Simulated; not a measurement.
# BiBa2Sb2, PBE with spin-orbit coupling: a self-consistent calculation at fixed positions

Program: an electronic-structure code (development build), plane waves with its own PAW datasets. The cell is a known structure type with other elements put in, at an estimated volume, with no exact symmetry. It was generated, and needn't be a real material.

## Input

Lengths are in Å, energies in eV and positions fractional. Keys for the starting density, mixing and convergence are left out.

```yaml
crystal:
  lattice:
    - [-2.49232757, 3.93619351, 5.07122184]
    - [4.84657199, 0.0259421, -0.08713079]
    - [2.53385387, 3.84133191, -4.97741268]
  atoms:
    - { symbol: Bi, position: [0.994693, 0.019122, 0.005564] }
    - { symbol: Ba, position: [0.702185, 0.23514, 0.275747] }
    - { symbol: Ba, position: [0.285035, 0.809744, 0.715247] }
    - { symbol: Sb, position: [0.67221, 0.484988, 0.723867] }
    - { symbol: Sb, position: [0.292285, 0.505689, 0.284918] }
kpoints:
  mp_grid: { grid: [3, 4, 3], shift: [0.5, 0.0, 0.5] }
magnetization:
  noncollinear: true
  spin_orbit: true
scf:
  occupations: { method: fermi_dirac }
hamiltonian:
  pseudopotentials: { kind: paw_fr }
  xc: pbe
basis:
  ecutwfc: 420
```

## Result

- Free energy: -37325.0797 eV per cell, -7465.0159 eV per atom (its zero depends on the PAW datasets)
- Energy extrapolated to zero smearing: -37325.0534 eV per cell
- Valence electrons: 65
- k-points at the start of the run: 19
- Spin: spinor wavefunctions, with every site's spin moment under 0.01 μB

Electrons near each atom are the smooth valence density's integral over a sphere (radii in Å: Bi 1.40, Ba 1.40, Sb 1.40). The spheres may overlap, only waves up to 11 Å⁻¹ are summed, and the values aren't ionic charges.

| Atom | Electrons |
|---|---|
| Bi 1 | 12.83 |
| Ba 2 | 7.36 |
| Ba 3 | 7.37 |
| Sb 4 | 13.11 |
| Sb 5 | 13.10 |

Long-wave Fourier components of the smooth valence density, as its integral over the cell times exp(-iG·r), in electrons:

| h k l | d, Å | Re | Im |
|---|---|---|---|
| 1 0 0 | 6.202 | -0.73 | -0.80 |
| 0 0 1 | 6.056 | 4.88 | -0.36 |
| 1 0 -1 | 4.977 | 23.6 | 3.97 |
| 1 -1 -1 | 4.419 | -9.60 | -0.09 |
| 0 1 0 | 4.295 | -9.43 | -2.32 |
| 0 1 1 | 4.133 | 5.38 | -0.39 |
| 1 -1 0 | 4.091 | 6.65 | 0.23 |
| 1 0 1 | 3.888 | 1.90 | -0.86 |
| 2 -1 -1 | 3.230 | 23.9 | 5.15 |
| 1 -1 -2 | 3.208 | 16.6 | 2.91 |
| 1 1 0 | 3.152 | 22.6 | -0.24 |
| 2 0 0 | 3.101 | -11.1 | -2.91 |
| 0 1 -1 | 3.095 | 16.9 | -1.65 |
| 2 0 -1 | 3.079 | 3.36 | -1.30 |

This state isn't known to be the ground state.
